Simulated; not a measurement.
# Cl2N2Eu2Mn, a composed functional +U: a self-consistent calculation at fixed positions

Program: an electronic-structure code (development build), plane waves with its own PAW datasets. The cell is a crystal's, with a point defect. It was generated, and needn't be a real material.

## Input

Lengths are in Å, energies in eV and positions fractional. Keys for the starting density, mixing and convergence are left out.

```yaml
crystal:
  lattice:
    - [1.945875, 3.550912, 0.037859]
    - [-2.002063, 3.583352, -0.015655]
    - [0.155694, -2.345277, 10.832601]
  atoms:
    - { symbol: Cl, position: [0.40668, 0.370427, 0.159392] }
    - { symbol: Cl, position: [0.596791, 0.635522, 0.823519] }
    - { symbol: "N", position: [0.19236, 0.210017, 0.606424] }
    - { symbol: "N", position: [0.791527, 0.808246, 0.386842] }
    - { symbol: Eu, position: [0.105287, 0.172629, 0.370249] }
    - { symbol: Eu, position: [0.889332, 0.894456, 0.646275] }
    - { symbol: Mn, position: [0.915866, 0.019283, 0.973658] }
kpoints:
  mp_grid: { grid: [5, 5, 2], shift: [0.5, 0.0, 0.0] }
magnetization:
  spin_polarized: false
scf:
  occupations: { method: fermi_dirac }
hamiltonian:
  pseudopotentials: { kind: paw }
  xc: { exchange: r2scan, correlation: pbesol }
  hubbard:
    projectors: all-electron-ortho-atomic
    sites:
      - { species: Eu, l: f, u_eff: 2.44 }
      - { species: Mn, l: d, u_eff: 4.91 }
total_charge: -1
basis:
  ecutwfc: 500
```

## Result

- Free energy: -24416.5721 eV per cell, -3488.0817 eV per atom (its zero depends on the PAW datasets)
- Energy extrapolated to zero smearing: -24416.5599 eV per cell
- Valence electrons: 74
- k-points at the start of the run: 26
- Spin: not polarised

Electrons near each atom are the smooth valence density's integral over a sphere (radii in Å: Cl 1.28, N 1.02, Eu 1.40, Mn 1.40). The spheres may overlap, only waves up to 11 Å⁻¹ are summed, and the values aren't ionic charges.

| Atom | Electrons |
|---|---|
| Cl 1 | 6.24 |
| Cl 2 | 6.29 |
| N 3 | 4.84 |
| N 4 | 4.85 |
| Eu 5 | 14.80 |
| Eu 6 | 14.74 |
| Mn 7 | 13.87 |

Eigenvalues of the Hubbard occupation matrices (for one spin):

- Eu 5 4f: 0.02 0.02 0.03 0.04 0.99 0.99 0.99
- Eu 6 4f: 0.02 0.02 0.03 0.04 0.99 0.99 0.99
- Mn 7 3d: 0.02 0.03 0.98 0.99 0.99

Long-wave Fourier components of the smooth valence density, as its integral over the cell times exp(-iG·r), in electrons:

| h k l | d, Å | Re | Im |
|---|---|---|---|
| 0 0 1 | 10.837 | -7.65 | 3.59 |
| 0 0 2 | 5.418 | 3.99 | 4.15 |
| 0 0 3 | 3.612 | 24.2 | 1.34 |
| 1 1 -1 | 3.543 | 22.5 | 0.98 |
| 1 1 0 | 3.489 | 5.31 | 4.46 |
| 0 1 0 | 3.450 | 21.4 | -4.24 |
| 1 0 0 | 3.420 | 21.7 | 6.16 |
| 0 1 -1 | 3.414 | 10.1 | -3.44 |
| 1 0 -1 | 3.338 | 3.77 | 3.65 |
| 1 1 -2 | 3.258 | -13.2 | 3.49 |
| 1 0 1 | 3.190 | -15.5 | 7.60 |
| 0 1 1 | 3.174 | -13.1 | 5.30 |
| 1 1 1 | 3.136 | 8.48 | 9.89 |
| 0 1 -2 | 3.092 | 7.23 | -4.54 |

This state isn't known to be the ground state.
